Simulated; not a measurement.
# Sb4As2S4, PBE: a self-consistent calculation at fixed positions

Program: an electronic-structure code (development build), plane waves with its own PAW datasets. The cell matches entry 9001702 of the Crystallography Open Database, at 0.971 times its volume per atom.

## Input

Lengths are in Å, energies in eV and positions fractional. Keys for the starting density, mixing and convergence are left out.

```yaml
crystal:
  lattice:
    - [0.0, 3.920042, 0.0]
    - [5.322108, -1.960021, 0.0]
    - [-0.046696, 1.960021, -11.185478]
  atoms:
    - { symbol: Sb, position: [0.9548, 0.7341, 0.8245] }
    - { symbol: Sb, position: [0.0452, 0.2659, 0.1755] }
    - { symbol: Sb, position: [0.8119, 0.2259, 0.6021] }
    - { symbol: Sb, position: [0.1881, 0.7741, 0.3979] }
    - { symbol: As, position: [0.3942, 0.7728, 0.9844] }
    - { symbol: As, position: [0.6058, 0.2272, 0.0156] }
    - { symbol: S, position: [0.2114, 0.1852, 0.7624] }
    - { symbol: S, position: [0.7886, 0.8148, 0.2376] }
    - { symbol: S, position: [0.5937, 0.779, 0.5916] }
    - { symbol: S, position: [0.4063, 0.221, 0.4084] }
kpoints:
  mp_grid: { grid: [5, 4, 2], shift: [0.0, 0.5, 0.0] }
magnetization:
  spin_polarized: false
scf:
  occupations: { method: cold, width: 0.2828 }
  lower_state_search: "off"
hamiltonian:
  pseudopotentials: { kind: paw }
  xc: pbe
basis:
  ecutwfc: 420
```

## Result

- Free energy: -39259.7193 eV per cell, -3925.9719 eV per atom (its zero depends on the PAW datasets)
- Energy extrapolated to zero smearing: -39259.7205 eV per cell
- Valence electrons: 114
- k-points at the start of the run: 20
- Spin: not polarised

Electrons near each atom are the smooth valence density's integral over a sphere (radii in Å: Sb 1.40, As 1.40, S 1.32). The spheres may overlap, only waves up to 11 Å⁻¹ are summed, and the values aren't ionic charges.

| Atom | Electrons |
|---|---|
| Sb 1 | 13.05 |
| Sb 2 | 13.05 |
| Sb 3 | 12.98 |
| Sb 4 | 12.98 |
| As 5 | 14.03 |
| As 6 | 14.03 |
| S 7 | 5.31 |
| S 8 | 5.31 |
| S 9 | 5.32 |
| S 10 | 5.32 |

Long-wave Fourier components of the smooth valence density, as its integral over the cell times exp(-iG·r), in electrons:

| h k l | d, Å | Re | Im |
|---|---|---|---|
| 0 0 1 | 11.185 | 10.2 | 0.00 |
| 0 0 2 | 5.593 | 12.5 | 0.00 |
| 0 1 0 | 5.322 | 10.2 | 0.00 |
| 0 1 -1 | 4.814 | 4.82 | 0.00 |
| 0 1 1 | 4.798 | -7.62 | 0.00 |
| 0 1 -2 | 3.864 | 36.6 | 0.00 |
| 0 1 2 | 3.847 | -30.3 | 0.00 |
| 0 0 3 | 3.728 | 7.94 | 0.00 |
| 1 0 0 | 3.631 | 5.51 | 0.00 |
| 1 -1 1 | 3.631 | 5.51 | 0.00 |
| 1 0 1 | 3.629 | -20.4 | 0.00 |
| 1 -1 0 | 3.629 | -20.4 | 0.00 |
| 1 0 2 | 3.297 | -9.67 | 0.00 |
| 1 -1 -1 | 3.297 | -9.67 | 0.00 |

This state isn't known to be the ground state.
